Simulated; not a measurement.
# P2SbTl, BLYP: a self-consistent calculation at fixed positions

Program: an electronic-structure code (development build), plane waves with its own PAW datasets. The cell is a known structure type with other elements put in, then strained and with its atoms displaced. It was generated, and needn't be a real material.

## Input

Lengths are in Å, energies in eV and positions fractional. Keys for the starting density, mixing and convergence are left out.

```yaml
crystal:
  lattice:
    - [2.043364, 3.565064, -0.005963]
    - [-2.03319, 3.55919, -0.017746]
    - [0.017292, -2.398776, 7.314252]
  atoms:
    - { symbol: P, position: [0.25475, 0.240179, 0.710763] }
    - { symbol: P, position: [0.715645, 0.748814, 0.277331] }
    - { symbol: Sb, position: [0.479526, 0.531775, 0.495174] }
    - { symbol: Tl, position: [0.992784, 0.978553, 0.987113] }
kpoints:
  mp_grid: { grid: [5, 5, 3], shift: [0.5, 0.0, 0.0] }
magnetization:
  spin_polarized: false
scf:
  occupations: { method: fermi_dirac }
  lower_state_search: "off"
hamiltonian:
  pseudopotentials: { kind: paw }
  xc: blyp
basis:
  ecutwfc: 420
```

## Result

- Free energy: -19491.6302 eV per cell, -4872.9076 eV per atom (its zero depends on the PAW datasets)
- Energy extrapolated to zero smearing: -19491.5928 eV per cell
- Valence electrons: 38
- k-points at the start of the run: 38
- Spin: not polarised

Electrons near each atom are the smooth valence density's integral over a sphere (radii in Å: P 1.39, Sb 1.40, Tl 1.40). The spheres may overlap, only waves up to 11 Å⁻¹ are summed, and the values aren't ionic charges.

| Atom | Electrons |
|---|---|
| P 1 | 4.23 |
| P 2 | 4.22 |
| Sb 3 | 12.96 |
| Tl 4 | 11.19 |

Long-wave Fourier components of the smooth valence density, as its integral over the cell times exp(-iG·r), in electrons:

| h k l | d, Å | Re | Im |
|---|---|---|---|
| 0 0 1 | 7.306 | -3.73 | 0.45 |
| 0 0 2 | 3.653 | 13.7 | 1.60 |
| 1 1 -1 | 3.520 | -0.47 | 1.91 |
| 1 0 0 | 3.498 | -2.41 | -0.96 |
| 0 1 0 | 3.484 | -1.66 | 3.00 |
| 1 1 0 | 3.381 | 12.8 | 0.14 |
| 0 1 -1 | 3.371 | 12.7 | -1.77 |
| 1 0 -1 | 3.369 | 13.1 | 0.44 |
| 1 1 -2 | 2.996 | 18.7 | -0.85 |
| 1 0 1 | 2.977 | 18.9 | 2.70 |
| 0 1 1 | 2.959 | 18.6 | 0.23 |
| 0 1 -2 | 2.762 | -0.56 | 1.90 |
| 1 1 1 | 2.756 | -1.81 | 2.00 |
| 1 0 -2 | 2.753 | -0.49 | -1.26 |

This state isn't known to be the ground state.
